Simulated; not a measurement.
# Lu2Sc2Sb4, r2SCAN: a self-consistent calculation at fixed positions

Program: an electronic-structure code (development build), plane waves with its own PAW datasets. The cell is a known structure type with other elements put in, at an estimated volume. It was generated, and needn't be a real material.

## Input

Lengths are in Å, energies in eV and positions fractional. Keys for the starting density, mixing and convergence are left out.

```yaml
crystal:
  lattice:
    - [4.250715, 0.0, 0.0]
    - [0.0, 4.250715, 0.0]
    - [0.0, 0.0, 10.519031]
  atoms:
    - { symbol: Lu, position: [0.75, 0.25, 0.0] }
    - { symbol: Lu, position: [0.25, 0.75, 0.0] }
    - { symbol: Sc, position: [0.25, 0.25, 0.7651] }
    - { symbol: Sc, position: [0.75, 0.75, 0.2349] }
    - { symbol: Sb, position: [0.25, 0.25, 0.322] }
    - { symbol: Sb, position: [0.75, 0.75, 0.678] }
    - { symbol: Sb, position: [0.75, 0.25, 0.5] }
    - { symbol: Sb, position: [0.25, 0.75, 0.5] }
kpoints:
  mp_grid: { grid: [4, 4, 2], shift: [0.5, 0.5, 0.0] }
magnetization:
  spin_polarized: false
scf:
  occupations: { method: gaussian, width: 0.1595 }
  lower_state_search: "off"
hamiltonian:
  pseudopotentials: { kind: paw }
  xc: r2scan
basis:
  ecutwfc: 500
```

## Result

- Free energy: -59761.2475 eV per cell, -7470.1559 eV per atom (its zero depends on the PAW datasets)
- Energy extrapolated to zero smearing: -59761.1943 eV per cell
- Valence electrons: 132
- k-points at the start of the run: 6
- Spin: not polarised

Electrons near each atom are the smooth valence density's integral over a sphere (radii in Å: Lu 1.40, Sc 1.40, Sb 1.40). The spheres may overlap, only waves up to 11 Å⁻¹ are summed, and the values aren't ionic charges.

| Atom | Electrons |
|---|---|
| Lu 1 | 22.99 |
| Lu 2 | 22.99 |
| Sc 3 | 9.44 |
| Sc 4 | 9.44 |
| Sb 5 | 13.30 |
| Sb 6 | 13.30 |
| Sb 7 | 13.32 |
| Sb 8 | 13.32 |

Long-wave Fourier components of the smooth valence density, as its integral over the cell times exp(-iG·r), in electrons:

| h k l | d, Å | Re | Im |
|---|---|---|---|
| 0 0 1 | 10.519 | 9.22 | 0.00 |
| 0 0 2 | 5.260 | 35.2 | 0.00 |
| 0 1 1 | 3.941 | -4.15 | 0.00 |
| 0 1 -1 | 3.941 | 4.15 | 0.00 |
| 1 0 1 | 3.941 | -4.15 | 0.00 |
| 1 0 -1 | 3.941 | 4.15 | 0.00 |
| 0 0 3 | 3.506 | 32.8 | 0.00 |
| 0 1 2 | 3.306 | 17.8 | 0.00 |
| 0 1 -2 | 3.306 | -17.8 | 0.00 |
| 1 0 2 | 3.306 | 17.8 | 0.00 |
| 1 0 -2 | 3.306 | -17.8 | 0.00 |
| 1 1 0 | 3.006 | 21.6 | 0.00 |
| 1 -1 0 | 3.006 | -21.6 | 0.00 |
| 1 1 1 | 2.890 | 22.6 | 0.00 |

This state isn't known to be the ground state.
